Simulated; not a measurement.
# Cl6Cs2Ti, PBE: a self-consistent calculation at fixed positions

Program: an electronic-structure code (development build), plane waves with its own PAW datasets. The cell is a crystal's, with a point defect. It was generated, and needn't be a real material.

## Input

Lengths are in Å, energies in eV and positions fractional. Keys for the starting density, mixing and convergence are left out.

```yaml
crystal:
  lattice:
    - [-0.014467, 5.28324, 5.271631]
    - [4.714119, 0.182853, 5.074311]
    - [4.970179, 5.34198, -0.073207]
  atoms:
    - { symbol: Cl, position: [0.005897, 0.989962, 0.010824], spin: 0.0 }
    - { symbol: Cs, position: [0.225724, 0.232169, 0.292871], spin: 0.0 }
    - { symbol: Cs, position: [0.769258, 0.747262, 0.737793], spin: 0.0 }
    - { symbol: Cl, position: [0.761483, 0.249094, 0.236353], spin: 0.0 }
    - { symbol: Cl, position: [0.227869, 0.761747, 0.232885], spin: 0.0 }
    - { symbol: Ti, position: [0.223758, 0.818171, 0.765345], spin: 1.0 }
    - { symbol: Cl, position: [0.736774, 0.250614, 0.777176], spin: 0.0 }
    - { symbol: Cl, position: [0.215359, 0.286089, 0.776117], spin: 0.0 }
    - { symbol: Cl, position: [0.794102, 0.771851, 0.230009], spin: 0.0 }
kpoints:
  mp_grid: { grid: [3, 3, 3], shift: [0.5, 0.0, 0.0] }
magnetization:
  spin_polarized: true
scf:
  occupations: { method: gaussian, width: 0.2701 }
hamiltonian:
  pseudopotentials: { kind: paw }
  xc: pbe
basis:
  ecutwfc: 420
```

## Result

- Free energy: -20321.5365 eV per cell, -2257.9485 eV per atom (its zero depends on the PAW datasets)
- Energy extrapolated to zero smearing: -20321.4364 eV per cell
- Valence electrons: 72
- k-points at the start of the run: 14
- Spin: collinear
- Total spin moment of the cell: about 1.7 μB

Electrons near each atom are the smooth valence density's integral over a sphere (radii in Å: Cl 1.28, Cs 1.40, Ti 1.40). The spheres may overlap, only waves up to 11 Å⁻¹ are summed, and the values aren't ionic charges. The spin moments are the program's own, from other spheres that don't overlap.

| Atom | Electrons | Spin moment, μB |
|---|---|---|
| Cl 1 | 6.50 | -0.07 |
| Cs 2 | 6.69 | 0.01 |
| Cs 3 | 6.70 | 0.01 |
| Cl 4 | 6.21 | 0.02 |
| Cl 5 | 6.19 | 0.01 |
| Ti 6 | 10.87 | 1.06 |
| Cl 7 | 6.16 | 0.00 |
| Cl 8 | 6.16 | 0.01 |
| Cl 9 | 6.21 | 0.03 |

Long-wave Fourier components of the smooth valence density, as the integral over the cell of the density times exp(-iG·r), in electrons:

| h k l | d, Å | Re | Im |
|---|---|---|---|
| 0 0 1 | 6.028 | 8.39 | 3.83 |
| 1 0 0 | 5.923 | 12.8 | -4.05 |
| 1 1 1 | 5.899 | 11.4 | 2.92 |
| 0 1 0 | 5.623 | 10.2 | 3.38 |
| 1 0 1 | 5.215 | 8.93 | -0.27 |
| 1 1 0 | 5.202 | 9.21 | -0.57 |
| 0 1 1 | 4.840 | 1.96 | 1.89 |
| 2 1 1 | 3.732 | 8.41 | -1.34 |
| 1 0 -1 | 3.644 | 0.28 | 0.62 |
| 1 1 2 | 3.638 | 0.52 | -0.22 |
| 0 1 -1 | 3.637 | 7.05 | 0.27 |
| 1 -1 0 | 3.464 | 0.42 | -5.24 |
| 1 2 1 | 3.451 | 2.48 | 9.67 |
| 2 1 0 | 3.174 | -1.68 | -3.39 |

This state isn't known to be the ground state.
